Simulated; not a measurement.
# La4Fe4As4O4, PBE +U: a self-consistent calculation at fixed positions

Program: an electronic-structure code (development build), plane waves with its own PAW datasets. The cell matches entry 4107570 of the Crystallography Open Database, at 0.961 times its volume per atom.

## Input

Lengths are in Å, energies in eV and positions fractional. Keys for the starting density, mixing and convergence are left out.

```yaml
crystal:
  lattice:
    - [3.98218625, 0.0, 8.6257857]
    - [0.0, 3.98218625, 0.0]
    - [3.98218625, 0.0, -8.6257857]
  atoms:
    - { symbol: La, position: [0.19577, 0.25, 0.05423], spin: 0.0 }
    - { symbol: La, position: [0.69577, 0.25, 0.55423], spin: 0.0 }
    - { symbol: La, position: [0.30423, 0.75, 0.44577], spin: 0.0 }
    - { symbol: La, position: [0.80423, 0.75, 0.94577], spin: 0.0 }
    - { symbol: Fe, position: [0.125, 0.25, 0.625], spin: 4.0 }
    - { symbol: Fe, position: [0.625, 0.25, 0.125], spin: 4.0 }
    - { symbol: Fe, position: [0.375, 0.75, 0.875], spin: 4.0 }
    - { symbol: Fe, position: [0.875, 0.75, 0.375], spin: 4.0 }
    - { symbol: As, position: [0.4506, 0.25, 0.7994], spin: 0.0 }
    - { symbol: As, position: [0.9506, 0.25, 0.2994], spin: 0.0 }
    - { symbol: As, position: [0.0494, 0.75, 0.7006], spin: 0.0 }
    - { symbol: As, position: [0.5494, 0.75, 0.2006], spin: 0.0 }
    - { symbol: O, position: [0.375, 0.25, 0.375], spin: 0.0 }
    - { symbol: O, position: [0.875, 0.25, 0.875], spin: 0.0 }
    - { symbol: O, position: [0.125, 0.75, 0.125], spin: 0.0 }
    - { symbol: O, position: [0.625, 0.75, 0.625], spin: 0.0 }
kpoints:
  mp_grid: { grid: [3, 5, 3], shift: [0.0, 0.0, 0.0] }
magnetization:
  spin_polarized: true
scf:
  occupations: { method: fermi_dirac }
hamiltonian:
  pseudopotentials: { kind: paw }
  xc: pbe
  hubbard:
    projectors: all-electron-ortho-atomic
    sites: [{ species: Fe, l: d, u_eff: 2.12 }]
basis:
  ecutwfc: 420
```

## Result

- Free energy: -64629.1265 eV per cell, -4039.3204 eV per atom (its zero depends on the PAW datasets)
- Energy extrapolated to zero smearing: -64629.0611 eV per cell
- Valence electrons: 192
- k-points at the start of the run: 23 (the crystal's symmetry wasn't imposed)
- Spin: collinear
- Total spin moment of the cell: about 0.0 μB

Electrons near each atom are the smooth valence density's integral over a sphere (radii in Å: La 1.40, Fe 1.40, As 1.40, O 0.95). The spheres may overlap, only waves up to 11 Å⁻¹ are summed, and the values aren't ionic charges. The spin moments are the program's own, from other spheres that don't overlap.

| Atom | Electrons | Spin moment, μB |
|---|---|---|
| La 1 | 8.36 | 0.00 |
| La 2 | 8.36 | 0.00 |
| La 3 | 8.36 | 0.00 |
| La 4 | 8.36 | 0.00 |
| Fe 5 | 15.81 | 2.57 |
| Fe 6 | 15.81 | -2.57 |
| Fe 7 | 15.81 | -2.57 |
| Fe 8 | 15.81 | 2.57 |
| As 9 | 14.44 | 0.02 |
| As 10 | 14.44 | -0.02 |
| As 11 | 14.44 | -0.02 |
| As 12 | 14.44 | 0.02 |
| O 13 | 5.74 | 0.00 |
| O 14 | 5.74 | 0.00 |
| O 15 | 5.74 | 0.00 |
| O 16 | 5.74 | 0.00 |

Long-wave Fourier components of the smooth valence density, as its integral over the cell times exp(-iG·r), in electrons:

| h k l | d, Å | Re | Im |
|---|---|---|---|
| 1 0 -1 | 8.626 | -46.7 | 0.00 |
| 2 0 -2 | 4.313 | 53.8 | 0.00 |
| 1 0 1 | 3.982 | -0.03 | 0.00 |
| 0 0 2 | 3.615 | -20.0 | 0.00 |
| 1 1 -1 | 3.615 | 20.2 | 0.00 |
| 1 -1 -1 | 3.615 | -20.2 | 0.00 |
| 2 0 0 | 3.615 | 20.1 | 0.00 |
| 1 0 -3 | 2.926 | 52.6 | 0.00 |
| 2 1 -2 | 2.926 | -52.8 | 0.00 |
| 2 -1 -2 | 2.926 | 52.8 | 0.00 |
| 3 0 -1 | 2.926 | -52.7 | 0.00 |
| 3 0 -3 | 2.875 | -2.56 | 0.00 |
| 1 1 1 | 2.816 | 8.38 | 0.00 |
| 1 -1 1 | 2.816 | -8.38 | 0.00 |

This state isn't known to be the ground state.
